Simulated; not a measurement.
# O4N4Nb4, a composed functional: a self-consistent calculation at fixed positions

Program: an electronic-structure code (development build), plane waves with its own PAW datasets. The cell is strained, with displaced atoms. It was generated, and needn't be a real material.

## Input

Lengths are in Å, energies in eV and positions fractional. Keys for the starting density, mixing and convergence are left out.

```yaml
crystal:
  lattice:
    - [5.088217, -0.00241, 0.015719]
    - [-0.00244, 5.201977, -0.002364]
    - [-0.928054, -0.001953, 5.225187]
  atoms:
    - { symbol: O, position: [0.062755, 0.334055, 0.336971] }
    - { symbol: O, position: [0.921885, 0.811991, 0.119304] }
    - { symbol: O, position: [0.963613, 0.685555, 0.679373] }
    - { symbol: O, position: [0.054259, 0.171318, 0.861636] }
    - { symbol: "N", position: [0.439255, 0.743881, 0.479692] }
    - { symbol: "N", position: [0.565867, 0.234853, 0.010852] }
    - { symbol: "N", position: [0.543029, 0.265691, 0.532774] }
    - { symbol: "N", position: [0.461488, 0.731497, 0.961323] }
    - { symbol: Nb, position: [0.294942, 0.0656, 0.250863] }
    - { symbol: Nb, position: [0.726413, 0.551413, 0.265076] }
    - { symbol: Nb, position: [0.735691, 0.961982, 0.816506] }
    - { symbol: Nb, position: [0.319199, 0.472351, 0.694381] }
kpoints:
  mp_grid: { grid: [4, 4, 4], shift: [0.5, 0.0, 0.0] }
magnetization:
  spin_polarized: false
scf:
  occupations: { method: methfessel_paxton, width: 0.0335 }
  lower_state_search: "off"
hamiltonian:
  pseudopotentials: { kind: paw }
  xc:
    exchange: { pbe: { weight: 1.0, kappa: 0.936, mu: 0.2797 } }
    correlation: { pbe: { weight: 1.0, beta: 0.0776 } }
basis:
  ecutwfc: 420
```

## Result

- Free energy: -22206.9527 eV per cell, -1850.5794 eV per atom (its zero depends on the PAW datasets)
- Energy extrapolated to zero smearing: -22206.9527 eV per cell
- Valence electrons: 96
- k-points at the start of the run: 32
- Spin: not polarised

Electrons near each atom are the smooth valence density's integral over a sphere (radii in Å: O 0.95, N 1.02, Nb 1.40). The spheres may overlap, only waves up to 11 Å⁻¹ are summed, and the values aren't ionic charges.

| Atom | Electrons |
|---|---|
| O 1 | 5.80 |
| O 2 | 5.87 |
| O 3 | 5.70 |
| O 4 | 5.72 |
| N 5 | 5.00 |
| N 6 | 4.97 |
| N 7 | 5.12 |
| N 8 | 5.02 |
| Nb 9 | 11.49 |
| Nb 10 | 11.55 |
| Nb 11 | 12.01 |
| Nb 12 | 11.96 |

Long-wave Fourier components of the smooth valence density, as its integral over the cell times exp(-iG·r), in electrons:

| h k l | d, Å | Re | Im |
|---|---|---|---|
| 0 0 1 | 5.228 | 2.03 | 0.57 |
| 0 1 0 | 5.202 | -1.44 | 0.39 |
| 1 0 0 | 5.013 | -5.71 | 1.27 |
| 1 0 -1 | 3.975 | 3.05 | 7.98 |
| 0 1 -1 | 3.689 | 14.5 | 1.03 |
| 0 1 1 | 3.686 | 9.72 | 2.24 |
| 1 -1 0 | 3.611 | 11.8 | -0.06 |
| 1 1 0 | 3.608 | -7.82 | 2.44 |
| 1 0 1 | 3.343 | 2.57 | 6.57 |
| 1 -1 -1 | 3.159 | 24.9 | 0.73 |
| 1 1 -1 | 3.158 | 25.2 | -5.83 |
| 1 -1 1 | 2.814 | -14.8 | 1.85 |
| 1 1 1 | 2.810 | -19.5 | 7.69 |
| 0 0 2 | 2.614 | -12.6 | 2.65 |

This state isn't known to be the ground state.
